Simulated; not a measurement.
# Sn2Y2Au2, PBE: a self-consistent calculation at fixed positions

Program: an electronic-structure code (development build), plane waves with its own PAW datasets. The cell is strained, with displaced atoms. It was generated, and needn't be a real material.

## Input

Lengths are in Å, energies in eV and positions fractional. Keys for the starting density, mixing and convergence are left out.

```yaml
crystal:
  lattice:
    - [2.353813, 4.103842, 0.022203]
    - [-2.333375, 4.092042, -0.00207]
    - [0.038605, 0.018488, 7.533624]
  atoms:
    - { symbol: Sn, position: [0.682457, 0.705064, 0.477836] }
    - { symbol: Sn, position: [0.385257, 0.279802, 0.966561] }
    - { symbol: "Y", position: [0.01104, 0.96789, 0.247173] }
    - { symbol: "Y", position: [0.986259, 0.019091, 0.754613] }
    - { symbol: Au, position: [0.680702, 0.648065, 0.070502] }
    - { symbol: Au, position: [0.341745, 0.317235, 0.563255] }
kpoints:
  mp_grid: { grid: [5, 5, 3], shift: [0.5, 0.5, 0.0] }
magnetization:
  spin_polarized: false
scf:
  occupations: { method: fermi_dirac }
  lower_state_search: "off"
hamiltonian:
  pseudopotentials: { kind: paw }
  xc: pbe
basis:
  ecutwfc: 420
```

## Result

- Free energy: -46048.8798 eV per cell, -7674.8133 eV per atom (its zero depends on the PAW datasets)
- Energy extrapolated to zero smearing: -46048.8621 eV per cell
- Valence electrons: 88
- k-points at the start of the run: 38
- Spin: not polarised

Electrons near each atom are the smooth valence density's integral over a sphere (radii in Å: Sn 1.40, Y 1.40, Au 1.40). The spheres may overlap, only waves up to 11 Å⁻¹ are summed, and the values aren't ionic charges.

| Atom | Electrons |
|---|---|
| Sn 1 | 12.41 |
| Sn 2 | 12.39 |
| Y 3 | 8.83 |
| Y 4 | 8.85 |
| Au 5 | 17.92 |
| Au 6 | 17.95 |

Long-wave Fourier components of the smooth valence density, as the integral over the cell of the density times exp(-iG·r), in electrons:

| h k l | d, Å | Re | Im |
|---|---|---|---|
| 0 0 1 | 7.533 | -0.04 | 0.15 |
| 1 1 0 | 4.098 | -13.8 | 2.29 |
| 1 0 0 | 4.077 | -11.9 | 3.69 |
| 0 1 0 | 4.060 | -5.56 | -1.27 |
| 0 0 2 | 3.767 | 23.6 | -13.9 |
| 1 1 1 | 3.607 | -7.35 | -7.21 |
| 1 0 1 | 3.603 | 9.99 | 5.54 |
| 1 1 -1 | 3.592 | 14.6 | -7.17 |
| 0 1 -1 | 3.584 | -15.6 | 1.68 |
| 1 0 -1 | 3.569 | -12.2 | 8.24 |
| 0 1 1 | 3.564 | 13.5 | 4.47 |
| 1 0 2 | 2.783 | -23.5 | 6.49 |
| 1 1 2 | 2.780 | -28.1 | 6.19 |
| 0 1 -2 | 2.770 | -20.6 | -8.70 |

This state isn't known to be the ground state.
